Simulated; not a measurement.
# Fe2Zr6, PBE: a self-consistent calculation at fixed positions

Program: an electronic-structure code (development build), plane waves with its own PAW datasets. The cell is disordered. It was generated, and needn't be a real material.

## Input

Lengths are in Å, energies in eV and positions fractional. Keys for the starting density, mixing and convergence are left out.

```yaml
crystal:
  lattice:
    - [5.479425, -0.381996, 0.331068]
    - [-0.321392, 5.908999, 0.227611]
    - [-0.752816, 0.197068, 4.96162]
  atoms:
    - { symbol: Fe, position: [0.148068, 0.285559, 0.948567] }
    - { symbol: Fe, position: [0.775331, 0.71253, 0.545782] }
    - { symbol: Zr, position: [0.896319, 0.877207, 0.046749] }
    - { symbol: Zr, position: [0.70285, 0.402571, 0.953628] }
    - { symbol: Zr, position: [0.363297, 0.727748, 0.985624] }
    - { symbol: Zr, position: [0.184403, 0.540552, 0.48626] }
    - { symbol: Zr, position: [0.289237, 0.078768, 0.41096] }
    - { symbol: Zr, position: [0.808746, 0.160836, 0.515719] }
kpoints:
  mp_grid: { grid: [4, 3, 4], shift: [0.0, 0.0, 0.0] }
magnetization:
  spin_polarized: false
scf:
  occupations: { method: fermi_dirac }
  lower_state_search: "off"
hamiltonian:
  pseudopotentials: { kind: paw }
  xc: pbe
basis:
  ecutwfc: 420
```

## Result

- Free energy: -34061.4107 eV per cell, -4257.6763 eV per atom (its zero depends on the PAW datasets)
- Energy extrapolated to zero smearing: -34061.2344 eV per cell
- Valence electrons: 104
- k-points at the start of the run: 26
- Spin: not polarised

Electrons near each atom are the smooth valence density's integral over a sphere (radii in Å: Fe 1.40, Zr 1.40). The spheres may overlap, only waves up to 11 Å⁻¹ are summed, and the values aren't ionic charges.

| Atom | Electrons |
|---|---|
| Fe 1 | 15.82 |
| Fe 2 | 15.68 |
| Zr 3 | 10.28 |
| Zr 4 | 10.16 |
| Zr 5 | 10.20 |
| Zr 6 | 10.24 |
| Zr 7 | 10.18 |
| Zr 8 | 10.32 |

Long-wave Fourier components of the smooth valence density, as its integral over the cell times exp(-iG·r), in electrons:

| h k l | d, Å | Re | Im |
|---|---|---|---|
| 0 1 0 | 5.862 | -4.64 | 0.38 |
| 1 0 0 | 5.443 | 14.4 | 1.26 |
| 0 0 1 | 4.987 | 0.49 | 4.57 |
| 1 -1 0 | 4.237 | 13.4 | 7.54 |
| 0 1 1 | 3.947 | -2.59 | -16.0 |
| 1 0 -1 | 3.839 | 5.69 | -11.6 |
| 1 1 0 | 3.780 | -10.2 | -4.15 |
| 0 1 -1 | 3.665 | -5.24 | -0.83 |
| 1 0 1 | 3.534 | -5.37 | -9.24 |
| 1 -1 -1 | 3.437 | 7.68 | 4.46 |
| 1 -1 1 | 3.055 | -0.81 | 8.35 |
| 1 1 -1 | 3.026 | 7.08 | -5.65 |
| 1 1 1 | 2.999 | 12.6 | -10.2 |
| 0 2 0 | 2.931 | -18.0 | -3.49 |

This state isn't known to be the ground state.
